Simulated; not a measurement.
# KO2Sc, r2SCAN: a self-consistent calculation at fixed positions

Program: an electronic-structure code (development build), plane waves with its own PAW datasets. The cell is a known structure type with other elements put in, then strained and with its atoms displaced. It was generated, and needn't be a real material.

## Input

Lengths are in Å, energies in eV and positions fractional. Keys for the starting density, mixing and convergence are left out.

```yaml
crystal:
  lattice:
    - [3.314322, 0.014681, 0.003108]
    - [-1.644447, 2.880058, 0.026517]
    - [-0.002865, -1.866402, 6.017809]
  atoms:
    - { symbol: K, position: [0.046156, 0.12689, 0.024252] }
    - { symbol: O, position: [0.215473, 0.494982, 0.724099] }
    - { symbol: O, position: [0.72251, 0.445377, 0.245627] }
    - { symbol: Sc, position: [0.465343, 0.958644, 0.497919] }
kpoints:
  mp_grid: { grid: [6, 6, 3], shift: [0.5, 0.0, 0.5] }
magnetization:
  spin_polarized: false
scf:
  occupations: { method: fermi_dirac }
  lower_state_search: "off"
hamiltonian:
  pseudopotentials: { kind: paw }
  xc: r2scan
basis:
  ecutwfc: 500
```

## Result

- Free energy: -4824.3006 eV per cell, -1206.0752 eV per atom (its zero depends on the PAW datasets)
- Energy extrapolated to zero smearing: -4824.3006 eV per cell
- Valence electrons: 32
- k-points at the start of the run: 54
- Spin: not polarised

Electrons near each atom are the smooth valence density's integral over a sphere (radii in Å: K 1.40, O 0.95, Sc 1.40). The spheres may overlap, only waves up to 11 Å⁻¹ are summed, and the values aren't ionic charges.

| Atom | Electrons |
|---|---|
| K 1 | 8.20 |
| O 2 | 5.60 |
| O 3 | 5.65 |
| Sc 4 | 9.33 |

Long-wave Fourier components of the smooth valence density, as the integral over the cell of the density times exp(-iG·r), in electrons:

| h k l | d, Å | Re | Im |
|---|---|---|---|
| 0 0 1 | 6.036 | -2.39 | -1.34 |
| 0 0 2 | 3.018 | 2.19 | -3.06 |
| 1 0 0 | 2.854 | -0.95 | -2.62 |
| 0 1 -1 | 2.842 | 0.12 | -4.19 |
| 1 -1 0 | 2.832 | -3.24 | 2.56 |
| 0 1 0 | 2.766 | 0.54 | -3.44 |
| 1 0 -1 | 2.740 | 1.76 | -0.32 |
| 1 -1 1 | 2.724 | 1.89 | 0.59 |
| 1 0 1 | 2.446 | 16.1 | 1.66 |
| 1 -1 -1 | 2.429 | 16.0 | 1.49 |
| 0 1 -2 | 2.413 | 15.7 | -0.75 |
| 0 1 1 | 2.279 | -3.00 | -4.42 |
| 1 0 -2 | 2.244 | -0.18 | -0.88 |
| 1 -1 2 | 2.237 | 0.95 | 1.25 |

This state isn't known to be the ground state.
